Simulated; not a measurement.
# Hg2Cu2, PBEsol: a self-consistent calculation at fixed positions

Program: an electronic-structure code (development build), plane waves with its own PAW datasets. The cell is a known structure type with other elements put in, at an estimated volume. It was generated, and needn't be a real material.

## Input

Lengths are in Å, energies in eV and positions fractional. Keys for the starting density, mixing and convergence are left out.

```yaml
crystal:
  lattice:
    - [0.0, 3.997163, 0.0]
    - [3.997163, 0.0, 0.0]
    - [1.998581, 1.998581, -4.869027]
  atoms:
    - { symbol: Hg, position: [0.116, 0.116, 0.768] }
    - { symbol: Hg, position: [0.884, 0.884, 0.232] }
    - { symbol: Cu, position: [0.347, 0.347, 0.306] }
    - { symbol: Cu, position: [0.653, 0.653, 0.694] }
kpoints:
  mp_grid: { grid: [5, 5, 4], shift: [0.5, 0.5, 0.0] }
magnetization:
  spin_polarized: false
scf:
  occupations: { method: gaussian, width: 0.0269 }
  lower_state_search: "off"
hamiltonian:
  pseudopotentials: { kind: paw }
  xc: pbesol
basis:
  ecutwfc: 420
```

## Result

- Free energy: -40509.7600 eV per cell, -10127.4400 eV per atom (its zero depends on the PAW datasets)
- Energy extrapolated to zero smearing: -40509.7596 eV per cell
- Valence electrons: 78
- k-points at the start of the run: 33
- Spin: not polarised

Electrons near each atom are the smooth valence density's integral over a sphere (radii in Å: Hg 1.40, Cu 1.40). The spheres may overlap, only waves up to 11 Å⁻¹ are summed, and the values aren't ionic charges.

| Atom | Electrons |
|---|---|
| Hg 1 | 18.96 |
| Hg 2 | 18.96 |
| Cu 3 | 18.44 |
| Cu 4 | 18.44 |

Long-wave Fourier components of the smooth valence density, as its integral over the cell times exp(-iG·r), in electrons:

| h k l | d, Å | Re | Im |
|---|---|---|---|
| 0 0 1 | 4.869 | -8.03 | 0.00 |
| 0 1 1 | 3.698 | 3.53 | 0.00 |
| 1 0 1 | 3.698 | 3.53 | 0.00 |
| 0 1 0 | 3.698 | 3.53 | 0.00 |
| 1 0 0 | 3.698 | 3.53 | 0.00 |
| 1 1 1 | 2.826 | 51.9 | 0.00 |
| 1 -1 0 | 2.826 | 51.9 | 0.00 |
| 0 1 2 | 2.520 | 13.6 | 0.00 |
| 0 1 -1 | 2.520 | 13.6 | 0.00 |
| 1 0 2 | 2.520 | 13.6 | 0.00 |
| 1 0 -1 | 2.520 | 13.6 | 0.00 |
| 1 1 0 | 2.444 | -6.76 | 0.00 |
| 1 1 2 | 2.444 | -6.76 | 0.00 |
| 1 -1 1 | 2.444 | -6.76 | 0.00 |

This state isn't known to be the ground state.
